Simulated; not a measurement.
# Lu8Ni15, PBE: a self-consistent calculation at fixed positions

Program: an electronic-structure code (development build), plane waves with its own PAW datasets. The cell is a crystal's, with a point defect. It was generated, and needn't be a real material.

## Input

Lengths are in Å, energies in eV and positions fractional. Keys for the starting density, mixing and convergence are left out.

```yaml
crystal:
  lattice:
    - [-3.666872, -0.008777, 3.52482]
    - [3.364184, -6.893824, 3.239686]
    - [3.693294, 7.205379, 3.533687]
  atoms:
    - { symbol: Lu, position: [0.996318, 0.986079, 0.983867] }
    - { symbol: Lu, position: [0.999953, 0.504484, 0.50381] }
    - { symbol: Lu, position: [0.473799, 0.998134, 0.497211] }
    - { symbol: Lu, position: [0.510201, 0.497402, 0.983791] }
    - { symbol: Lu, position: [0.989753, 0.130554, 0.375208] }
    - { symbol: Lu, position: [0.017133, 0.61928, 0.88778] }
    - { symbol: Lu, position: [0.507122, 0.114823, 0.88325] }
    - { symbol: Lu, position: [0.506652, 0.628527, 0.373586] }
    - { symbol: Ni, position: [0.994816, 0.322232, 0.938309] }
    - { symbol: Ni, position: [0.982433, 0.801782, 0.437225] }
    - { symbol: Ni, position: [0.500248, 0.816194, 0.947731] }
    - { symbol: Ni, position: [0.258837, 0.30201, 0.171725] }
    - { symbol: Ni, position: [0.245221, 0.823857, 0.701347] }
    - { symbol: Ni, position: [0.742198, 0.296817, 0.675043] }
    - { symbol: Ni, position: [0.782385, 0.813237, 0.182437] }
    - { symbol: Ni, position: [0.251618, 0.319873, 0.686156] }
    - { symbol: Ni, position: [0.247249, 0.821571, 0.197385] }
    - { symbol: Ni, position: [0.751007, 0.303877, 0.195732] }
    - { symbol: Ni, position: [0.761961, 0.805265, 0.681585] }
    - { symbol: Ni, position: [0.005511, 0.055556, 0.678397] }
    - { symbol: Ni, position: [0.002388, 0.562641, 0.183753] }
    - { symbol: Ni, position: [0.490247, 0.060158, 0.182573] }
    - { symbol: Ni, position: [0.496257, 0.55762, 0.698043] }
kpoints:
  mp_grid: { grid: [4, 3, 2], shift: [0.5, 0.5, 0.0] }
magnetization:
  spin_polarized: false
scf:
  occupations: { method: fermi_dirac }
  lower_state_search: "off"
hamiltonian:
  pseudopotentials: { kind: paw }
  xc: pbe
basis:
  ecutwfc: 420
```

## Result

- Free energy: -205463.5053 eV per cell, -8933.1959 eV per atom (its zero depends on the PAW datasets)
- Energy extrapolated to zero smearing: -205463.2498 eV per cell
- Valence electrons: 470
- k-points at the start of the run: 12
- Spin: not polarised

Electrons near each atom are the smooth valence density's integral over a sphere (radii in Å: Lu 1.40, Ni 1.38). The spheres may overlap, only waves up to 11 Å⁻¹ are summed, and the values aren't ionic charges.

| Atom | Electrons |
|---|---|
| Lu 1 | 23.12 |
| Lu 2 | 23.04 |
| Lu 3 | 23.07 |
| Lu 4 | 23.09 |
| Lu 5 | 23.05 |
| Lu 6 | 23.14 |
| Lu 7 | 23.10 |
| Lu 8 | 23.03 |
| Ni 9 | 17.85 |
| Ni 10 | 17.92 |
| Ni 11 | 17.93 |
| Ni 12 | 17.76 |
| Ni 13 | 17.89 |
| Ni 14 | 17.76 |
| Ni 15 | 17.89 |
| Ni 16 | 17.84 |
| Ni 17 | 17.89 |
| Ni 18 | 17.74 |
| Ni 19 | 17.86 |
| Ni 20 | 17.89 |
| Ni 21 | 17.91 |
| Ni 22 | 17.85 |
| Ni 23 | 17.83 |

Long-wave Fourier components of the smooth valence density, as its integral over the cell times exp(-iG·r), in electrons:

| h k l | d, Å | Re | Im |
|---|---|---|---|
| 0 0 1 | 8.268 | 19.1 | 8.27 |
| 0 1 0 | 7.794 | 9.39 | 18.3 |
| 0 1 -1 | 7.039 | -11.8 | -6.54 |
| 1 0 0 | 5.082 | 19.8 | -0.91 |
| 0 1 1 | 4.880 | -0.53 | -15.4 |
| 1 0 -1 | 4.399 | -19.5 | 4.86 |
| 0 1 -2 | 4.337 | 17.0 | 8.96 |
| 1 -1 0 | 4.319 | -8.33 | 3.51 |
| 1 0 1 | 4.264 | -12.0 | -9.50 |
| 1 1 0 | 4.198 | -6.33 | -8.90 |
| 0 0 2 | 4.134 | -9.39 | -13.3 |
| 0 2 -1 | 4.129 | 5.83 | 6.31 |
| 1 1 -1 | 4.123 | 3.87 | 3.83 |
| 1 -1 1 | 4.117 | -3.34 | 0.67 |

This state isn't known to be the ground state.
